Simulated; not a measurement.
# O2BiDy2, a composed functional +U: a self-consistent calculation at fixed positions

Program: an electronic-structure code (development build), plane waves with its own PAW datasets. The cell is a known structure type with other elements put in, at an estimated volume. It was generated, and needn't be a real material.

## Input

Lengths are in Å, energies in eV and positions fractional. Keys for the starting density, mixing and convergence are left out.

```yaml
crystal:
  lattice:
    - [0.0, 3.87315534, 0.0]
    - [3.87315534, 0.0, 0.0]
    - [1.93657717, 1.93657717, -6.1254896]
  atoms:
    - { symbol: O, position: [0.25, 0.75, 0.5] }
    - { symbol: O, position: [0.75, 0.25, 0.5] }
    - { symbol: Bi, position: [0.0, 0.0, 0.0] }
    - { symbol: Dy, position: [0.33933, 0.33933, 0.32134] }
    - { symbol: Dy, position: [0.66067, 0.66067, 0.67866] }
kpoints:
  mp_grid: { grid: [5, 5, 3], shift: [0.5, 0.5, 0.5] }
magnetization:
  spin_polarized: false
scf:
  occupations: { method: fermi_dirac }
hamiltonian:
  pseudopotentials: { kind: paw }
  xc: { exchange: { rpbe: 0.18, rpw86: 0.82 }, correlation: lyp }
  hubbard:
    projectors: all-electron-ortho-atomic
    sites: [{ species: Dy, l: f, u_eff: 7.25 }]
basis:
  ecutwfc: 420
```

## Result

- Free energy: -34899.3448 eV per cell, -6979.8690 eV per atom (its zero depends on the PAW datasets)
- Energy extrapolated to zero smearing: -34899.2547 eV per cell
- Valence electrons: 67
- k-points at the start of the run: 38 (the crystal's symmetry wasn't imposed)
- Spin: not polarised

Electrons near each atom are the smooth valence density's integral over a sphere (radii in Å: O 0.95, Bi 1.40, Dy 1.40). The spheres may overlap, only waves up to 11 Å⁻¹ are summed, and the values aren't ionic charges.

| Atom | Electrons |
|---|---|
| O 1 | 5.79 |
| O 2 | 5.79 |
| Bi 3 | 12.93 |
| Dy 4 | 18.16 |
| Dy 5 | 18.16 |

Eigenvalues of the Hubbard occupation matrices (for one spin):

- Dy 4 4f: 0.01 0.01 0.75 0.99 0.99 1.00 1.00
- Dy 5 4f: 0.01 0.01 0.75 0.99 0.99 1.00 1.00

Long-wave Fourier components of the smooth valence density, as its integral over the cell times exp(-iG·r), in electrons:

| h k l | d, Å | Re | Im |
|---|---|---|---|
| 0 0 1 | 6.125 | -14.0 | 0.00 |
| 0 1 0 | 3.693 | -5.73 | 0.00 |
| 1 0 0 | 3.693 | -5.73 | 0.00 |
| 0 1 1 | 3.693 | -5.73 | 0.00 |
| 1 0 1 | 3.693 | -5.73 | 0.00 |
| 0 0 2 | 3.063 | 1.12 | 0.00 |
| 0 1 -1 | 2.810 | 31.4 | 0.00 |
| 1 0 -1 | 2.810 | 31.4 | 0.00 |
| 0 1 2 | 2.810 | 31.4 | 0.00 |
| 1 0 2 | 2.810 | 31.4 | 0.00 |
| 1 -1 0 | 2.739 | 22.2 | 0.00 |
| 1 1 1 | 2.739 | 22.2 | 0.00 |
| 1 1 0 | 2.500 | 4.77 | 0.00 |
| 1 -1 1 | 2.500 | 4.77 | 0.00 |

This state isn't known to be the ground state.
